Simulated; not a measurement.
# O4Na2Mn2, r2SCAN: a self-consistent calculation at fixed positions

Program: an electronic-structure code (development build), plane waves with its own PAW datasets. The cell is strained, with displaced atoms. It was generated, and needn't be a real material.

## Input

Lengths are in Å, energies in eV and positions fractional. Keys for the starting density, mixing and convergence are left out.

```yaml
crystal:
  lattice:
    - [2.917049, 0.054752, -0.004378]
    - [0.121377, 6.244288, 0.033872]
    - [-0.007328, 0.025572, 4.820119]
  atoms:
    - { symbol: O, position: [0.271934, 0.181736, 0.730983], spin: 0.0 }
    - { symbol: O, position: [0.756811, 0.821917, 0.257889], spin: 0.0 }
    - { symbol: Na, position: [0.257033, 0.123064, 0.260076], spin: 0.0 }
    - { symbol: Na, position: [0.792063, 0.85934, 0.745884], spin: 0.0 }
    - { symbol: O, position: [0.286951, 0.578034, 0.760419], spin: 0.0 }
    - { symbol: O, position: [0.771289, 0.427302, 0.239087], spin: 0.0 }
    - { symbol: Mn, position: [0.232457, 0.610568, 0.270508], spin: 4.5 }
    - { symbol: Mn, position: [0.724449, 0.376646, 0.748915], spin: -4.5 }
kpoints:
  mp_grid: { grid: [6, 3, 4], shift: [0.0, 0.0, 0.0] }
magnetization:
  spin_polarized: true
scf:
  occupations: { method: tetrahedron }
hamiltonian:
  pseudopotentials: { kind: paw }
  xc: r2scan
basis:
  ecutwfc: 500
```

## Result

- Free energy: -13064.9391 eV per cell, -1633.1174 eV per atom (its zero depends on the PAW datasets)
- Valence electrons: 72
- k-points at the start of the run: 38
- Spin: collinear
- Total spin moment of the cell: about 0.0 μB

Electrons near each atom are the smooth valence density's integral over a sphere (radii in Å: O 0.95, Na 1.40, Mn 1.40). The spheres may overlap, only waves up to 11 Å⁻¹ are summed, and the values aren't ionic charges. The spin moments are the program's own, from other spheres that don't overlap.

| Atom | Electrons | Spin moment, μB |
|---|---|---|
| O 1 | 5.76 | -0.06 |
| O 2 | 5.72 | 0.03 |
| Na 3 | 8.49 | 0.00 |
| Na 4 | 8.50 | 0.00 |
| O 5 | 5.80 | 0.04 |
| O 6 | 5.80 | -0.03 |
| Mn 7 | 15.22 | 3.09 |
| Mn 8 | 15.32 | -3.02 |

Long-wave Fourier components of the smooth valence density, as the integral over the cell of the density times exp(-iG·r), in electrons:

| h k l | d, Å | Re | Im |
|---|---|---|---|
| 0 1 0 | 6.241 | -14.1 | -0.05 |
| 0 0 1 | 4.820 | -2.60 | 0.08 |
| 0 1 1 | 3.835 | 9.09 | -0.47 |
| 0 1 -1 | 3.795 | -9.52 | -0.28 |
| 0 2 0 | 3.120 | 0.40 | 0.00 |
| 1 0 0 | 2.915 | 0.06 | -0.17 |
| 1 1 0 | 2.681 | 0.98 | 3.09 |
| 0 2 1 | 2.632 | -17.5 | -1.66 |
| 0 2 -1 | 2.607 | 18.5 | 4.79 |
| 1 -1 0 | 2.603 | 1.67 | -3.29 |
| 1 0 -1 | 2.498 | 14.3 | 4.38 |
| 1 0 1 | 2.491 | -14.5 | -1.13 |
| 0 0 2 | 2.410 | -44.3 | 2.04 |
| 1 1 1 | 2.345 | 0.49 | 3.33 |

This state isn't known to be the ground state.
